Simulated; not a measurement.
# BO2C2AsH4, r2SCAN: a self-consistent calculation at fixed positions

Program: an electronic-structure code (development build), plane waves with its own PAW datasets. The system is an isolated atom, molecule or cluster in a periodic box.

## Input

Lengths are in Å, energies in eV and positions fractional. Keys for the starting density, mixing and convergence are left out.

```yaml
crystal:
  lattice:
    - [12.753995, 0.0, 0.0]
    - [0.0, 14.632822, 0.0]
    - [0.0, 0.0, 12.933068]
  atoms:
    - { symbol: B, position: [0.599799648, 0.390200222, 0.540351074] }
    - { symbol: O, position: [0.590646457, 0.491057933, 0.506979854] }
    - { symbol: C, position: [0.504905462, 0.507834568, 0.432947299] }
    - { symbol: O, position: [0.407376007, 0.506476702, 0.49341926] }
    - { symbol: C, position: [0.402336751, 0.573659779, 0.55290275] }
    - { symbol: As, position: [0.385041588, 0.664397035, 0.620289742] }
    - { symbol: H, position: [0.574818324, 0.335602965, 0.471280256] }
    - { symbol: H, position: [0.614958412, 0.368135423, 0.619146274] }
    - { symbol: H, position: [0.515659623, 0.568195989, 0.404379682] }
    - { symbol: H, position: [0.510859968, 0.456739933, 0.379710258] }
kpoints:
  mp_grid: { grid: [1, 1, 1], shift: [0.0, 0.0, 0.0] }
magnetization:
  spin_polarized: false
scf:
  occupations: { method: fermi_dirac }
  lower_state_search: "off"
hamiltonian:
  pseudopotentials: { kind: paw }
  xc: r2scan
basis:
  ecutwfc: 500
```

## Result

- Free energy: -6719.5867 eV per cell, -671.9587 eV per atom (its zero depends on the PAW datasets)
- Energy extrapolated to zero smearing: -6719.5867 eV per cell
- Valence electrons: 42
- k-points at the start of the run: 1
- Spin: not polarised

Electrons near each atom are the smooth valence density's integral over a sphere (radii in Å: B 1.15, O 0.95, C 1.06, As 1.40, H 0.66). The spheres may overlap, only waves up to 11 Å⁻¹ are summed, and the values aren't ionic charges.

| Atom | Electrons |
|---|---|
| B 1 | 3.35 |
| O 2 | 5.82 |
| C 3 | 4.88 |
| O 4 | 6.10 |
| C 5 | 4.90 |
| As 6 | 14.60 |
| H 7 | 0.77 |
| H 8 | 0.89 |
| H 9 | 1.07 |
| H 10 | 0.98 |

Long-wave Fourier components of the smooth valence density, as its integral over the cell times exp(-iG·r), in electrons:

| h k l | d, Å | Re | Im |
|---|---|---|---|
| 0 1 0 | 14.633 | -31.9 | 11.3 |
| 0 0 1 | 12.933 | -35.6 | 9.87 |
| 1 0 0 | 12.754 | -33.7 | -8.97 |
| 0 1 1 | 9.691 | 19.8 | -12.4 |
| 0 1 -1 | 9.691 | 36.1 | -3.31 |
| 1 1 0 | 9.614 | 37.3 | -3.50 |
| 1 -1 0 | 9.614 | 14.9 | 13.0 |
| 1 0 1 | 9.081 | 35.0 | -0.34 |
| 1 0 -1 | 9.081 | 22.4 | 13.0 |
| 1 1 1 | 7.716 | -28.8 | 11.3 |
| 1 1 -1 | 7.716 | -34.3 | -6.76 |
| 1 -1 1 | 7.716 | -23.6 | -12.5 |
| 1 -1 -1 | 7.716 | -5.25 | -5.65 |
| 0 2 0 | 7.316 | 11.8 | -11.4 |

This state isn't known to be the ground state.
